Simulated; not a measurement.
# S4Li2, a composed functional: a self-consistent calculation at fixed positions

Program: an electronic-structure code (development build), plane waves with its own PAW datasets. The cell is a known structure type with other elements put in, then strained and with its atoms displaced. It was generated, and needn't be a real material.

## Input

Lengths are in Å, energies in eV and positions fractional. Keys for the starting density, mixing and convergence are left out.

```yaml
crystal:
  lattice:
    - [3.50157, 0.060842, 0.051784]
    - [0.060842, 3.432756, -0.0735]
    - [0.105652, -0.149958, 7.265303]
  atoms:
    - { symbol: S, position: [0.030354, 0.023039, 0.020611] }
    - { symbol: S, position: [0.531278, 0.402188, 0.020492] }
    - { symbol: S, position: [0.435858, 0.991608, 0.65332] }
    - { symbol: S, position: [0.073806, 0.415147, 0.400432] }
    - { symbol: Li, position: [0.424166, 0.098129, 0.256917] }
    - { symbol: Li, position: [0.08871, 0.461743, 0.745756] }
kpoints:
  mp_grid: { grid: [5, 5, 3], shift: [0.5, 0.0, 0.5] }
magnetization:
  spin_polarized: false
scf:
  occupations: { method: fermi_dirac }
  lower_state_search: "off"
hamiltonian:
  pseudopotentials: { kind: paw }
  xc:
    exchange: { pbe: { weight: 1.0, kappa: 0.801, mu: 0.2026 } }
    correlation: lyp
basis:
  ecutwfc: 420
```

## Result

- Free energy: -4006.3066 eV per cell, -667.7178 eV per atom (its zero depends on the PAW datasets)
- Energy extrapolated to zero smearing: -4006.2367 eV per cell
- Valence electrons: 30
- k-points at the start of the run: 38
- Spin: not polarised

Electrons near each atom are the smooth valence density's integral over a sphere (radii in Å: S 1.32, Li 1.40). The spheres may overlap, only waves up to 11 Å⁻¹ are summed, and the values aren't ionic charges.

| Atom | Electrons |
|---|---|
| S 1 | 5.50 |
| S 2 | 5.52 |
| S 3 | 5.15 |
| S 4 | 5.18 |
| Li 5 | 4.04 |
| Li 6 | 3.37 |

Long-wave Fourier components of the smooth valence density, as its integral over the cell times exp(-iG·r), in electrons:

| h k l | d, Å | Re | Im |
|---|---|---|---|
| 0 0 1 | 7.258 | 2.75 | -0.10 |
| 0 0 2 | 3.629 | 2.07 | -1.62 |
| 1 0 0 | 3.499 | -0.18 | -4.82 |
| 0 1 0 | 3.429 | 0.65 | -5.47 |
| 1 0 1 | 3.190 | -0.27 | 1.42 |
| 0 1 -1 | 3.153 | 2.81 | -1.16 |
| 1 0 -1 | 3.115 | -0.83 | 1.88 |
| 0 1 1 | 3.050 | -1.05 | -0.67 |
| 1 0 2 | 2.558 | 1.38 | 4.96 |
| 0 1 -2 | 2.547 | -1.36 | 3.07 |
| 1 1 0 | 2.494 | -3.17 | 0.06 |
| 1 0 -2 | 2.481 | 0.97 | -0.86 |
| 0 1 2 | 2.441 | 0.13 | -2.76 |
| 0 0 3 | 2.419 | 5.36 | -2.37 |

This state isn't known to be the ground state.
